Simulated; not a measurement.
# Ca2ZnCl6, r2SCANh: a self-consistent calculation at fixed positions

Program: an electronic-structure code (development build), plane waves with its own PAW datasets. The cell is a known structure type with other elements put in, then strained and with its atoms displaced. It was generated, and needn't be a real material.

## Input

Lengths are in Å, energies in eV and positions fractional. Keys for the starting density, mixing and convergence are left out.

```yaml
crystal:
  lattice:
    - [-0.015702, 4.648703, 4.647518]
    - [4.625379, -0.003392, 4.635208]
    - [4.614289, 4.625303, 0.007698]
  atoms:
    - { symbol: Ca, position: [0.267405, 0.225848, 0.248076] }
    - { symbol: Ca, position: [0.712281, 0.726567, 0.773849] }
    - { symbol: Zn, position: [0.024183, 0.973174, 0.014073] }
    - { symbol: Cl, position: [0.783982, 0.212028, 0.219359] }
    - { symbol: Cl, position: [0.283564, 0.727081, 0.220838] }
    - { symbol: Cl, position: [0.195508, 0.762411, 0.771234] }
    - { symbol: Cl, position: [0.769563, 0.22877, 0.744376] }
    - { symbol: Cl, position: [0.24299, 0.214998, 0.805221] }
    - { symbol: Cl, position: [0.755825, 0.781916, 0.238243] }
kpoints:
  mp_grid: { grid: [2, 2, 2], shift: [0, 0, 0] }
magnetization:
  spin_polarized: false
scf:
  occupations: { method: fermi_dirac }
hamiltonian:
  pseudopotentials: { kind: paw }
  xc: r2scanh
basis:
  ecutwfc: 500
```

## Result

The hybrid ran on the mesh above. Its free energy and density were then corrected to a 4×4×4 mesh, by adding the change that an r2SCAN run showed between the two meshes.

- Free energy: -13484.5036 eV per cell, -1498.2782 eV per atom (its zero depends on the PAW datasets)
- Valence electrons: 74
- k-points at the start of the run: 8
- Spin: not polarised

Electrons near each atom are the smooth valence density's integral over a sphere (radii in Å: Ca 1.40, Zn 1.40, Cl 1.28). The spheres may overlap, only waves up to 11 Å⁻¹ are summed, and the values aren't ionic charges.

| Atom | Electrons |
|---|---|
| Ca 1 | 8.11 |
| Ca 2 | 8.13 |
| Zn 3 | 12.62 |
| Cl 4 | 6.43 |
| Cl 5 | 6.36 |
| Cl 6 | 6.37 |
| Cl 7 | 6.30 |
| Cl 8 | 6.38 |
| Cl 9 | 6.38 |

Long-wave Fourier components of the smooth valence density, as its integral over the cell times exp(-iG·r), in electrons:

| h k l | d, Å | Re | Im |
|---|---|---|---|
| 1 0 0 | 5.371 | 10.6 | -1.38 |
| 0 1 0 | 5.352 | 14.4 | 1.86 |
| 1 1 1 | 5.347 | 13.0 | -0.44 |
| 0 0 1 | 5.335 | 16.7 | -1.14 |
| 1 0 1 | 4.639 | 5.83 | -2.14 |
| 1 1 0 | 4.638 | 7.11 | -1.81 |
| 0 1 1 | 4.628 | 6.66 | -0.19 |
| 2 1 1 | 3.287 | 11.4 | 3.91 |
| 1 -1 0 | 3.286 | 12.9 | -1.30 |
| 1 0 -1 | 3.277 | 12.8 | -2.57 |
| 1 2 1 | 3.274 | 12.5 | 4.93 |
| 0 1 -1 | 3.272 | 12.8 | 3.93 |
| 1 1 2 | 3.267 | 12.6 | -5.65 |
| 2 0 1 | 2.804 | 11.9 | -2.46 |

This state isn't known to be the ground state.
